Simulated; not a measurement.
# O4CrClBi2, PBE: a self-consistent calculation at fixed positions

Program: an electronic-structure code (development build), plane waves with its own PAW datasets. The cell is a known structure type with other elements put in, then strained and with its atoms displaced. It was generated, and needn't be a real material.

## Input

Lengths are in Å, energies in eV and positions fractional. Keys for the starting density, mixing and convergence are left out.

```yaml
crystal:
  lattice:
    - [3.765258, 0.098494, 0.020175]
    - [0.098494, 3.773341, 0.013206]
    - [0.04635, 0.030338, 8.755375]
  atoms:
    - { symbol: O, position: [0.495667, 0.980932, 0.835489] }
    - { symbol: O, position: [0.977672, 0.550726, 0.850628] }
    - { symbol: O, position: [0.500539, 0.987741, 0.167692] }
    - { symbol: O, position: [0.027319, 0.49169, 0.165126] }
    - { symbol: Cr, position: [0.991658, 0.023689, 0.993144] }
    - { symbol: Cl, position: [0.993683, 0.021084, 0.498161] }
    - { symbol: Bi, position: [0.479813, 0.528028, 0.719391] }
    - { symbol: Bi, position: [0.494612, 0.488095, 0.293207] }
kpoints:
  mp_grid: { grid: [5, 5, 2], shift: [0.5, 0.5, 0.5] }
magnetization:
  spin_polarized: false
scf:
  occupations: { method: fermi_dirac }
  lower_state_search: "off"
hamiltonian:
  pseudopotentials: { kind: paw }
  xc: pbe
basis:
  ecutwfc: 420
```

## Result

- Free energy: -31517.2792 eV per cell, -3939.6599 eV per atom (its zero depends on the PAW datasets)
- Energy extrapolated to zero smearing: -31517.1687 eV per cell
- Valence electrons: 75
- k-points at the start of the run: 25
- Spin: not polarised

Electrons near each atom are the smooth valence density's integral over a sphere (radii in Å: O 0.95, Cr 1.40, Cl 1.28, Bi 1.40). The spheres may overlap, only waves up to 11 Å⁻¹ are summed, and the values aren't ionic charges.

| Atom | Electrons |
|---|---|
| O 1 | 5.70 |
| O 2 | 5.64 |
| O 3 | 5.62 |
| O 4 | 5.63 |
| Cr 5 | 12.74 |
| Cl 6 | 6.22 |
| Bi 7 | 12.92 |
| Bi 8 | 12.87 |

Long-wave Fourier components of the smooth valence density, as its integral over the cell times exp(-iG·r), in electrons:

| h k l | d, Å | Re | Im |
|---|---|---|---|
| 0 0 1 | 8.755 | 12.7 | 0.32 |
| 0 0 2 | 4.377 | -11.9 | 3.05 |
| 0 1 0 | 3.769 | -3.86 | 1.08 |
| 1 0 0 | 3.761 | -4.15 | -1.07 |
| 0 1 1 | 3.470 | 5.92 | 0.95 |
| 1 0 1 | 3.469 | 10.1 | 0.65 |
| 0 1 -1 | 3.454 | 13.3 | -0.51 |
| 1 0 -1 | 3.443 | 10.7 | 0.48 |
| 0 0 3 | 2.918 | -1.94 | 1.43 |
| 1 0 2 | 2.868 | 24.9 | 1.93 |
| 0 1 2 | 2.866 | 23.5 | -3.49 |
| 0 1 -2 | 2.847 | 24.9 | -2.86 |
| 1 0 -2 | 2.838 | 27.5 | 1.84 |
| 1 1 0 | 2.735 | 9.17 | -0.37 |

This state isn't known to be the ground state.
